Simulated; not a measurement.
# Ni3F9, r2SCAN: a self-consistent calculation at fixed positions

Program: an electronic-structure code (development build), plane waves with its own PAW datasets. The cell is a known structure type with other elements put in, then strained and with its atoms displaced. It was generated, and needn't be a real material.

## Input

Lengths are in Å, energies in eV and positions fractional. Keys for the starting density, mixing and convergence are left out.

```yaml
crystal:
  lattice:
    - [5.0474, -0.105854, 0.053203]
    - [-2.615373, 4.30479, 0.073049]
    - [0.07459, 0.161322, 7.180996]
  atoms:
    - { symbol: Ni, position: [0.001661, 0.997589, 0.000191] }
    - { symbol: Ni, position: [0.310859, 0.66189, 0.660842] }
    - { symbol: Ni, position: [0.673974, 0.331647, 0.340453] }
    - { symbol: F, position: [0.661873, 0.684404, 0.49754] }
    - { symbol: F, position: [0.327488, 0.987475, 0.507277] }
    - { symbol: F, position: [0.004788, 0.344419, 0.500699] }
    - { symbol: F, position: [0.168916, 0.840021, 0.170356] }
    - { symbol: F, position: [0.159725, 0.335323, 0.168053] }
    - { symbol: F, position: [0.679877, 0.83866, 0.176306] }
    - { symbol: F, position: [0.821902, 0.16256, 0.834012] }
    - { symbol: F, position: [0.335109, 0.164051, 0.832136] }
    - { symbol: F, position: [0.841347, 0.666338, 0.825469] }
kpoints:
  mp_grid: { grid: [4, 4, 3], shift: [0.0, 0.5, 0.5] }
magnetization:
  spin_polarized: false
scf:
  occupations: { method: fermi_dirac }
  lower_state_search: "off"
hamiltonian:
  pseudopotentials: { kind: paw }
  xc: r2scan
basis:
  ecutwfc: 500
```

## Result

- Free energy: -24811.7274 eV per cell, -2067.6440 eV per atom (its zero depends on the PAW datasets)
- Energy extrapolated to zero smearing: -24811.5660 eV per cell
- Valence electrons: 117
- k-points at the start of the run: 24
- Spin: not polarised

Electrons near each atom are the smooth valence density's integral over a sphere (radii in Å: Ni 1.38, F 0.96). The spheres may overlap, only waves up to 11 Å⁻¹ are summed, and the values aren't ionic charges.

| Atom | Electrons |
|---|---|
| Ni 1 | 18.46 |
| Ni 2 | 17.00 |
| Ni 3 | 16.75 |
| F 4 | 6.59 |
| F 5 | 6.63 |
| F 6 | 6.62 |
| F 7 | 6.61 |
| F 8 | 6.60 |
| F 9 | 6.64 |
| F 10 | 6.60 |
| F 11 | 6.64 |
| F 12 | 6.59 |

Long-wave Fourier components of the smooth valence density, as its integral over the cell times exp(-iG·r), in electrons:

| h k l | d, Å | Re | Im |
|---|---|---|---|
| 0 0 1 | 7.174 | -1.99 | 0.15 |
| 1 -1 0 | 4.421 | 3.10 | -0.44 |
| 1 0 0 | 4.256 | 9.24 | -0.71 |
| 0 1 0 | 4.246 | 6.79 | 0.87 |
| 1 -1 -1 | 3.771 | 36.5 | 0.45 |
| 1 -1 1 | 3.756 | 15.9 | -2.53 |
| 0 1 1 | 3.731 | 13.1 | -1.56 |
| 1 0 1 | 3.730 | 37.6 | 0.71 |
| 1 0 -1 | 3.594 | 10.1 | -0.08 |
| 0 0 2 | 3.587 | 0.72 | -0.10 |
| 0 1 -1 | 3.581 | 36.8 | -0.66 |
| 0 1 2 | 2.805 | 43.0 | 0.22 |
| 1 0 2 | 2.802 | -15.1 | -2.51 |
| 1 -1 -2 | 2.792 | -10.7 | 0.52 |

This state isn't known to be the ground state.
